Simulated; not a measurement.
# Tl4C2, PBEsol: a self-consistent calculation at fixed positions

Program: an electronic-structure code (development build), plane waves with its own PAW datasets. The cell is a known structure type with other elements put in, at an estimated volume. It was generated, and needn't be a real material.

## Input

Lengths are in Å, energies in eV and positions fractional. Keys for the starting density, mixing and convergence are left out.

```yaml
crystal:
  lattice:
    - [1.757261, 3.04366, 0.0]
    - [-1.757261, 3.04366, 0.0]
    - [0.0, -2.029107, 12.608029]
  atoms:
    - { symbol: Tl, position: [0.29, 0.29, 0.87] }
    - { symbol: Tl, position: [0.71, 0.71, 0.13] }
    - { symbol: Tl, position: [0.123, 0.123, 0.369] }
    - { symbol: Tl, position: [0.877, 0.877, 0.631] }
    - { symbol: C, position: [0.417, 0.417, 0.251] }
    - { symbol: C, position: [0.583, 0.583, 0.749] }
kpoints:
  mp_grid: { grid: [6, 6, 2], shift: [0.0, 0.0, 0.0] }
magnetization:
  spin_polarized: false
scf:
  occupations: { method: gaussian, width: 0.041 }
  lower_state_search: "off"
hamiltonian:
  pseudopotentials: { kind: paw }
  xc: pbesol
basis:
  ecutwfc: 420
```

## Result

- Free energy: -45667.4970 eV per cell, -7611.2495 eV per atom (its zero depends on the PAW datasets)
- Energy extrapolated to zero smearing: -45667.4946 eV per cell
- Valence electrons: 60
- k-points at the start of the run: 26
- Spin: not polarised

Electrons near each atom are the smooth valence density's integral over a sphere (radii in Å: Tl 1.40, C 1.06). The spheres may overlap, only waves up to 11 Å⁻¹ are summed, and the values aren't ionic charges.

| Atom | Electrons |
|---|---|
| Tl 1 | 11.26 |
| Tl 2 | 11.26 |
| Tl 3 | 11.26 |
| Tl 4 | 11.26 |
| C 5 | 3.34 |
| C 6 | 3.34 |

Long-wave Fourier components of the smooth valence density, as its integral over the cell times exp(-iG·r), in electrons:

| h k l | d, Å | Re | Im |
|---|---|---|---|
| 0 0 1 | 12.608 | 0.07 | 0.00 |
| 0 0 2 | 6.304 | -10.1 | 0.00 |
| 0 0 3 | 4.203 | 0.34 | 0.00 |
| 0 0 4 | 3.152 | -23.8 | 0.00 |
| 0 1 0 | 3.034 | 2.49 | 0.00 |
| 1 1 -1 | 3.034 | 2.49 | 0.00 |
| 1 0 0 | 3.034 | 2.49 | 0.00 |
| 0 1 -1 | 3.005 | -9.49 | 0.00 |
| 1 1 0 | 3.005 | -9.49 | 0.00 |
| 1 0 -1 | 3.005 | -9.49 | 0.00 |
| 1 1 -2 | 2.897 | -8.34 | 0.00 |
| 0 1 1 | 2.897 | -8.34 | 0.00 |
| 1 0 1 | 2.897 | -8.34 | 0.00 |
| 0 1 -2 | 2.824 | -18.3 | 0.00 |

This state isn't known to be the ground state.
